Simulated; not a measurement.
# Sn2Te4, a composed functional: a self-consistent calculation at fixed positions

Program: an electronic-structure code (development build), plane waves with its own PAW datasets. The cell is disordered. It was generated, and needn't be a real material.

## Input

Lengths are in Å, energies in eV and positions fractional. Keys for the starting density, mixing and convergence are left out.

```yaml
crystal:
  lattice:
    - [6.155464, -0.017352, 0.2142]
    - [-0.713163, 6.500129, -0.771858]
    - [1.192478, 0.35429, 6.863303]
  atoms:
    - { symbol: Sn, position: [0.857524, 0.670798, 0.5884] }
    - { symbol: Sn, position: [0.316248, 0.370299, 0.640342] }
    - { symbol: Te, position: [0.574772, 0.605931, 0.176344] }
    - { symbol: Te, position: [0.92494, 0.155363, 0.333375] }
    - { symbol: Te, position: [0.750086, 0.163438, 0.862473] }
    - { symbol: Te, position: [0.220281, 0.848968, 0.929337] }
kpoints:
  mp_grid: { grid: [3, 3, 3], shift: [0.5, 0.0, 0.0] }
magnetization:
  spin_polarized: false
scf:
  occupations: { method: cold, width: 0.0167 }
  lower_state_search: "off"
hamiltonian:
  pseudopotentials: { kind: paw }
  xc: { exchange: pbe, correlation: lda }
basis:
  ecutwfc: 420
```

## Result

- Free energy: -40318.1424 eV per cell, -6719.6904 eV per atom (its zero depends on the PAW datasets)
- Energy extrapolated to zero smearing: -40318.1427 eV per cell
- Valence electrons: 92
- k-points at the start of the run: 14
- Spin: not polarised

Electrons near each atom are the smooth valence density's integral over a sphere (radii in Å: Sn 1.40, Te 1.40). The spheres may overlap, only waves up to 11 Å⁻¹ are summed, and the values aren't ionic charges.

| Atom | Electrons |
|---|---|
| Sn 1 | 11.90 |
| Sn 2 | 11.90 |
| Te 3 | 13.89 |
| Te 4 | 13.89 |
| Te 5 | 13.87 |
| Te 6 | 13.88 |

Long-wave Fourier components of the smooth valence density, as its integral over the cell times exp(-iG·r), in electrons:

| h k l | d, Å | Re | Im |
|---|---|---|---|
| 0 0 1 | 6.814 | 3.13 | 7.66 |
| 0 1 0 | 6.528 | -1.79 | -1.73 |
| 1 0 0 | 5.998 | 5.13 | 11.1 |
| 1 0 1 | 5.020 | -2.53 | -2.72 |
| 0 1 -1 | 4.867 | 9.25 | 5.52 |
| 1 -1 0 | 4.656 | 8.70 | 5.97 |
| 0 1 1 | 4.575 | 14.4 | 10.2 |
| 1 -1 1 | 4.255 | -5.36 | -16.5 |
| 1 1 0 | 4.211 | 22.4 | -4.23 |
| 1 0 -1 | 4.117 | -19.0 | -5.40 |
| 1 1 1 | 3.752 | -0.90 | -18.0 |
| 1 -1 -1 | 3.533 | -29.3 | 9.53 |
| 1 1 -1 | 3.434 | 43.6 | -0.43 |
| 0 0 2 | 3.407 | -4.36 | 2.31 |

This state isn't known to be the ground state.
